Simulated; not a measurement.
# Pb3U, a composed functional: a self-consistent calculation at fixed positions

Program: an electronic-structure code (development build), plane waves with its own PAW datasets. The cell matches entry 1538056 of the Crystallography Open Database, at 1.046 times its volume per atom.

## Input

Lengths are in Å, energies in eV and positions fractional. Keys for the starting density, mixing and convergence are left out.

```yaml
crystal:
  lattice:
    - [4.85646738, 0.0, 0.0]
    - [0.0, 4.85646738, 0.0]
    - [0.0, 0.0, 4.85646738]
  atoms:
    - { symbol: Pb, position: [0.0, 0.5, 0.5], spin: 0.0 }
    - { symbol: Pb, position: [0.5, 0.0, 0.5], spin: 0.0 }
    - { symbol: Pb, position: [0.5, 0.5, 0.0], spin: 0.0 }
    - { symbol: U, position: [0.0, 0.0, 0.0], spin: 2.0 }
kpoints:
  mp_grid: { grid: [2, 2, 2], shift: [0, 0, 0] }
magnetization:
  spin_polarized: true
scf:
  occupations: { method: methfessel_paxton, width: 0.0139 }
hamiltonian:
  pseudopotentials: { kind: paw }
  xc:
    exchange: pbe
    correlation: pbe
    exx: [{ coeff: 0.21, omega: 0.825 }, { coeff: 0.125 }]
basis:
  ecutwfc: 420
```

## Result

The hybrid ran on the mesh above. Its free energy and density were then corrected to a 4×4×4 mesh, by adding the change that a PBE run showed between the two meshes.

- Free energy: -49811.7126 eV per cell, -12452.9281 eV per atom (its zero depends on the PAW datasets)
- Valence electrons: 56
- Spin: collinear
- Total spin moment of the cell: about 2.5 μB

Electrons near each atom are the smooth valence density's integral over a sphere (radii in Å: Pb 1.40, U 1.40). The spheres may overlap, only waves up to 11 Å⁻¹ are summed, and the values aren't ionic charges. The spin moments are the program's own, from other spheres that don't overlap.

| Atom | Electrons | Spin moment, μB |
|---|---|---|
| Pb 1 | 12.07 | 0.10 |
| Pb 2 | 12.08 | 0.02 |
| Pb 3 | 12.07 | 0.09 |
| U 4 | 10.84 | 2.73 |

Long-wave Fourier components of the smooth valence density, as the integral over the cell of the density times exp(-iG·r), in electrons:

| h k l | d, Å | Re | Im |
|---|---|---|---|
| 0 0 1 | 4.856 | -1.29 | 0.00 |
| 0 1 0 | 4.856 | -1.26 | 0.00 |
| 1 0 0 | 4.856 | -1.32 | 0.00 |
| 0 1 1 | 3.434 | -1.89 | 0.00 |
| 0 1 -1 | 3.434 | -1.89 | 0.00 |
| 1 0 1 | 3.434 | -1.89 | 0.00 |
| 1 0 -1 | 3.434 | -1.89 | 0.00 |
| 1 1 0 | 3.434 | -1.91 | 0.00 |
| 1 -1 0 | 3.434 | -1.91 | 0.00 |
| 1 1 1 | 2.804 | 25.7 | 0.00 |
| 1 1 -1 | 2.804 | 25.7 | 0.00 |
| 1 -1 1 | 2.804 | 25.7 | 0.00 |
| 1 -1 -1 | 2.804 | 25.7 | 0.00 |
| 0 0 2 | 2.428 | 20.9 | 0.00 |

A later search on this cell and these settings reached a state 1.7 meV per atom lower, so the state above isn't the ground state. The atoms' spin moments are those before the correction to the finer mesh. An open f shell has many self-consistent states, and a run often ends in a higher one.
